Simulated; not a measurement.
# Pb2V2O6, r2SCAN +U: a self-consistent calculation at fixed positions

Program: an electronic-structure code (development build), plane waves with its own PAW datasets. The cell matches entry 4004042 of the Crystallography Open Database, at 0.987 times its volume per atom.

## Input

Lengths are in Å, energies in eV and positions fractional. Keys for the starting density, mixing and convergence are left out.

```yaml
crystal:
  lattice:
    - [7.57373092, 0.0, 0.0]
    - [0.0, 3.78686546, 0.0]
    - [0.0, 0.0, 4.65584422]
  symmetry: { detect: false, time_reversal: true }
  atoms:
    - { symbol: Pb, position: [0.0, 0.0, 0.0] }
    - { symbol: Pb, position: [0.5, 0.0, 0.0] }
    - { symbol: V, position: [0.25, 0.5, 0.5668], spin: 2.0 }
    - { symbol: V, position: [0.75, 0.5, 0.5668], spin: 2.0 }
    - { symbol: O, position: [0.25, 0.5, 0.2102] }
    - { symbol: O, position: [0.75, 0.5, 0.2102] }
    - { symbol: O, position: [0.25, 0.0, 0.6889] }
    - { symbol: O, position: [0.75, 0.0, 0.6889] }
    - { symbol: O, position: [0.0, 0.5, 0.6889] }
    - { symbol: O, position: [0.5, 0.5, 0.6889] }
kpoints:
  mp_grid: { grid: [3, 5, 4], shift: [0.0, 0.0, 0.0] }
magnetization:
  spin_polarized: true
scf:
  occupations: { method: fermi_dirac }
  lower_state_search: standard
hamiltonian:
  pseudopotentials: { kind: paw }
  xc: r2scan
  hubbard:
    projectors: all-electron-ortho-atomic
    sites: [{ species: V, l: d, u_eff: 2.81 }]
basis:
  ecutwfc: 500
```

## Result

- Free energy: -33088.3569 eV per cell, -3308.8357 eV per atom (its zero depends on the PAW datasets)
- Energy extrapolated to zero smearing: -33088.3569 eV per cell
- Valence electrons: 90
- k-points at the start of the run: 31
- Spin: collinear
- Total spin moment of the cell: about 0.0 μB

Electrons near each atom are the smooth valence density's integral over a sphere (radii in Å: Pb 1.40, V 1.40, O 0.95). The spheres may overlap, only waves up to 11 Å⁻¹ are summed, and the values aren't ionic charges. The spin moments are the program's own, from other spheres that don't overlap.

| Atom | Electrons | Spin moment, μB |
|---|---|---|
| Pb 1 | 11.92 | 0.00 |
| Pb 2 | 11.92 | 0.00 |
| V 3 | 13.40 | 0.75 |
| V 4 | 13.40 | -0.75 |
| O 5 | 5.74 | -0.10 |
| O 6 | 5.74 | 0.10 |
| O 7 | 5.76 | 0.00 |
| O 8 | 5.76 | 0.00 |
| O 9 | 5.76 | 0.00 |
| O 10 | 5.76 | 0.00 |

Long-wave Fourier components of the smooth valence density, as its integral over the cell times exp(-iG·r), in electrons:

| h k l | d, Å | Re | Im |
|---|---|---|---|
| 0 0 1 | 4.656 | -3.69 | 17.9 |
| 0 1 0 | 3.787 | -10.5 | 0.00 |
| 2 0 0 | 3.787 | -10.5 | 0.00 |
| 0 1 1 | 2.938 | 27.2 | 2.00 |
| 0 1 -1 | 2.938 | 27.2 | -2.00 |
| 2 0 1 | 2.938 | 27.2 | 2.00 |
| 2 0 -1 | 2.938 | 27.2 | -2.00 |
| 2 1 0 | 2.678 | 19.7 | 0.00 |
| 2 -1 0 | 2.678 | 19.7 | 0.00 |
| 0 0 2 | 2.328 | 2.89 | -23.9 |
| 2 1 1 | 2.321 | 6.09 | -15.5 |
| 2 1 -1 | 2.321 | 6.09 | 15.5 |
| 2 -1 1 | 2.321 | 6.09 | -15.5 |
| 2 -1 -1 | 2.321 | 6.09 | 15.5 |

This state isn't known to be the ground state.
